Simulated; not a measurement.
# Fe2Si4Er4, PBE: a self-consistent calculation at fixed positions

Program: an electronic-structure code (development build), plane waves with its own PAW datasets. The cell is strained, with displaced atoms. It was generated, and needn't be a real material.

## Input

Lengths are in Å, energies in eV and positions fractional. Keys for the starting density, mixing and convergence are left out.

```yaml
crystal:
  lattice:
    - [-0.014979, 4.139335, 0.039642]
    - [5.284022, -2.088577, -0.095605]
    - [-0.369333, 1.987949, -8.615868]
  atoms:
    - { symbol: Fe, position: [0.270417, 0.918119, 0.378862] }
    - { symbol: Fe, position: [0.635877, 0.049588, 0.643582] }
    - { symbol: Si, position: [0.359425, 0.290037, 0.558598] }
    - { symbol: Si, position: [0.637766, 0.748009, 0.440548] }
    - { symbol: Si, position: [0.482359, 0.845632, 0.876269] }
    - { symbol: Si, position: [0.517669, 0.12644, 0.139983] }
    - { symbol: Er, position: [0.004484, 0.675524, 0.656483] }
    - { symbol: Er, position: [0.004679, 0.33004, 0.326678] }
    - { symbol: Er, position: [0.211208, 0.283282, 0.885939] }
    - { symbol: Er, position: [0.795589, 0.721362, 0.116064] }
kpoints:
  mp_grid: { grid: [5, 4, 2], shift: [0.0, 0.5, 0.5] }
magnetization:
  spin_polarized: false
scf:
  occupations: { method: fermi_dirac }
  lower_state_search: "off"
hamiltonian:
  pseudopotentials: { kind: paw }
  xc: pbe
basis:
  ecutwfc: 420
```

## Result

- Free energy: -59853.5688 eV per cell, -5985.3569 eV per atom (its zero depends on the PAW datasets)
- Energy extrapolated to zero smearing: -59852.4429 eV per cell
- Valence electrons: 136
- k-points at the start of the run: 20
- Spin: not polarised

Electrons near each atom are the smooth valence density's integral over a sphere (radii in Å: Fe 1.40, Si 1.40, Er 1.40). The spheres may overlap, only waves up to 11 Å⁻¹ are summed, and the values aren't ionic charges.

| Atom | Electrons |
|---|---|
| Fe 1 | 16.01 |
| Fe 2 | 15.92 |
| Si 3 | 3.51 |
| Si 4 | 3.73 |
| Si 5 | 3.43 |
| Si 6 | 3.43 |
| Er 7 | 20.19 |
| Er 8 | 20.13 |
| Er 9 | 20.02 |
| Er 10 | 20.05 |

Long-wave Fourier components of the smooth valence density, as its integral over the cell times exp(-iG·r), in electrons:

| h k l | d, Å | Re | Im |
|---|---|---|---|
| 0 0 1 | 8.639 | -12.4 | -0.12 |
| 0 1 0 | 5.275 | 4.04 | 3.49 |
| 0 1 -1 | 4.558 | -13.8 | -5.77 |
| 0 1 1 | 4.448 | -7.82 | -1.62 |
| 0 0 2 | 4.319 | -12.1 | -1.44 |
| 1 -1 0 | 3.776 | -4.11 | -3.06 |
| 1 0 0 | 3.773 | 25.6 | -4.25 |
| 1 -1 1 | 3.764 | 39.9 | 1.47 |
| 1 0 1 | 3.729 | 1.81 | -3.27 |
| 0 1 -2 | 3.388 | -37.1 | 4.27 |
| 0 1 2 | 3.298 | 43.6 | 2.69 |
| 1 0 -1 | 3.238 | -8.89 | 9.57 |
| 1 -1 -1 | 3.220 | 34.0 | 6.88 |
| 1 -1 2 | 3.197 | -10.1 | -0.03 |

This state isn't known to be the ground state.
